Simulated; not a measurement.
# TlS4Cr2, PBE: a self-consistent calculation at fixed positions

Program: an electronic-structure code (development build), plane waves with its own PAW datasets. The cell is a crystal's, with a point defect. It was generated, and needn't be a real material.

## Input

Lengths are in Å, energies in eV and positions fractional. Keys for the starting density, mixing and convergence are left out.

```yaml
crystal:
  lattice:
    - [5.133383, 2.964339, 0.000124]
    - [-1.713079, 2.967718, 0.000467]
    - [1.710773, 0.98902, 7.076646]
  atoms:
    - { symbol: Tl, position: [0.838765, 0.000221, 0.496159] }
    - { symbol: S, position: [0.109827, 0.491447, 0.163911] }
    - { symbol: S, position: [0.614734, 0.989688, 0.162888] }
    - { symbol: Cr, position: [0.992298, 0.976831, 0.998253], spin: 3, spin_axis: [0.04861, -0.86151, 0.50541] }
    - { symbol: Cr, position: [0.504594, 0.467305, 0.9947], spin: 3, spin_axis: [-0.31584, -0.31681, 0.89436] }
    - { symbol: S, position: [0.411877, 0.000747, 0.817893] }
    - { symbol: S, position: [0.889349, 0.495886, 0.838762] }
kpoints:
  mp_grid: { grid: [3, 5, 3], shift: [0.5, 0.5, 0.5] }
magnetization:
  noncollinear: true
  spin_orbit: false
scf:
  occupations: { method: fermi_dirac }
hamiltonian:
  pseudopotentials: { kind: paw }
  xc: pbe
basis:
  ecutwfc: 420
```

## Result

- Free energy: -21811.5678 eV per cell, -3115.9383 eV per atom (its zero depends on the PAW datasets)
- Energy extrapolated to zero smearing: -21811.5120 eV per cell
- Valence electrons: 65
- k-points at the start of the run: 23
- Spin: spinor wavefunctions
- Total spin moment of the cell: about (-0.7, -3.3, 3.8) μB

Electrons near each atom are the smooth valence density's integral over a sphere (radii in Å: Tl 1.40, S 1.32, Cr 1.40). The spheres may overlap, only waves up to 11 Å⁻¹ are summed, and the values aren't ionic charges. The spin moments are the program's own, under a smooth weight round each atom that overlaps its neighbours', so an atom can show some of a neighbour's spin and they needn't add up to the total.

| Atom | Electrons | Spin moment (x, y, z), μB |
|---|---|---|
| Tl 1 | 11.18 | 0.00, 0.00, 0.00 |
| S 2 | 5.49 | 0.00, -0.02, 0.02 |
| S 3 | 5.53 | -0.01, -0.03, 0.04 |
| Cr 4 | 13.91 | -0.33, -1.50, 1.76 |
| Cr 5 | 13.90 | -0.32, -1.46, 1.71 |
| S 6 | 5.45 | 0.00, -0.01, 0.01 |
| S 7 | 5.58 | -0.01, -0.04, 0.05 |

Long-wave Fourier components of the smooth valence density, as its integral over the cell times exp(-iG·r), in electrons:

| h k l | d, Å | Re | Im |
|---|---|---|---|
| 0 0 1 | 7.077 | 24.6 | 0.54 |
| 1 0 0 | 5.709 | 5.27 | 10.6 |
| 1 0 1 | 5.176 | -5.12 | -8.11 |
| 1 0 -1 | 3.954 | -4.39 | -5.11 |
| 0 0 2 | 3.538 | 21.8 | 0.89 |
| 1 0 2 | 3.452 | 4.00 | 7.50 |
| 0 1 0 | 3.427 | 7.97 | -0.68 |
| 0 1 1 | 3.084 | -7.15 | -0.78 |
| 0 1 -1 | 3.084 | -7.46 | -0.38 |
| 1 1 0 | 2.938 | 13.6 | 9.26 |
| 1 -1 0 | 2.938 | 13.9 | 3.31 |
| 2 0 1 | 2.936 | 14.2 | -4.88 |
| 1 1 1 | 2.858 | 15.6 | -1.90 |
| 1 -1 1 | 2.857 | 16.2 | -8.36 |

This state isn't known to be the ground state.
